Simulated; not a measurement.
# NpN2, PBE +U with spin-orbit coupling: a self-consistent calculation at fixed positions

Program: an electronic-structure code (development build), plane waves with its own PAW datasets. The cell matches entry 4117452 of the Crystallography Open Database, at 1.042 times its volume per atom.

## Input

Lengths are in Å, energies in eV and positions fractional. Keys for the starting density, mixing and convergence are left out.

```yaml
crystal:
  lattice:
    - [0.0, 2.698525, 2.698525]
    - [2.698525, 0.0, 2.698525]
    - [2.698525, 2.698525, 0.0]
  atoms:
    - { symbol: Np, position: [0.0, 0.0, 0.0], spin: 3, spin_axis: [0.28317, -0.75117, -0.59628] }
    - { symbol: "N", position: [0.25, 0.25, 0.25] }
    - { symbol: "N", position: [0.75, 0.75, 0.75] }
kpoints:
  mp_grid: { grid: [6, 6, 6], shift: [0.0, 0.0, 0.0] }
magnetization:
  noncollinear: true
  spin_orbit: true
scf:
  occupations: { method: fermi_dirac }
hamiltonian:
  pseudopotentials: { kind: paw_fr }
  xc: pbe
  hubbard:
    projectors: all-electron-ortho-atomic
    sites: [{ species: Np, l: f, u_eff: 5.99 }]
basis:
  ecutwfc: 420
```

## Result

- Free energy: -15422.1683 eV per cell, -5140.7228 eV per atom (its zero depends on the PAW datasets)
- Energy extrapolated to zero smearing: -15422.1388 eV per cell
- Valence electrons: 25
- k-points at the start of the run: 112
- Spin: spinor wavefunctions
- Total spin moment of the cell: about (0.7, -0.6, -0.7) μB

Electrons near each atom are the smooth valence density's integral over a sphere (radii in Å: Np 1.40, N 1.02). The spheres may overlap, only waves up to 11 Å⁻¹ are summed, and the values aren't ionic charges. The spin moments are the program's own, under a smooth weight round each atom that overlaps its neighbours', so an atom can show some of a neighbour's spin and they needn't add up to the total.

| Atom | Electrons | Spin moment (x, y, z), μB |
|---|---|---|
| Np 1 | 12.21 | 0.96, -0.93, -0.94 |
| N 2 | 4.84 | -0.16, 0.16, 0.16 |
| N 3 | 4.84 | -0.16, 0.16, 0.16 |

Eigenvalues of the Hubbard occupation matrices (spin and orbital together):

- Np 1 5f: 0.03 0.03 0.03 0.04 0.04 0.04 0.04 0.04 0.04 0.17 0.28 0.93 0.93 0.94

Long-wave Fourier components of the smooth valence density, as the integral over the cell of the density times exp(-iG·r), in electrons:

| h k l | d, Å | Re | Im |
|---|---|---|---|
| 0 0 1 | 3.116 | 6.80 | 0.00 |
| 0 1 0 | 3.116 | 6.80 | 0.00 |
| 1 0 0 | 3.116 | 6.80 | 0.00 |
| 1 1 1 | 3.116 | 6.80 | 0.00 |
| 0 1 1 | 2.699 | -0.80 | 0.00 |
| 1 0 1 | 2.699 | -0.80 | 0.00 |
| 1 1 0 | 2.699 | -0.80 | 0.00 |
| 0 1 -1 | 1.908 | 6.19 | 0.00 |
| 1 0 -1 | 1.908 | 6.20 | 0.00 |
| 1 1 2 | 1.908 | 6.19 | 0.00 |
| 1 2 1 | 1.908 | 6.19 | 0.00 |
| 1 -1 0 | 1.908 | 6.20 | 0.00 |
| 2 1 1 | 1.908 | 6.20 | 0.00 |
| 0 1 2 | 1.627 | 1.26 | 0.00 |

This state isn't known to be the ground state. An open f shell has many self-consistent states, and a run often ends in a higher one.
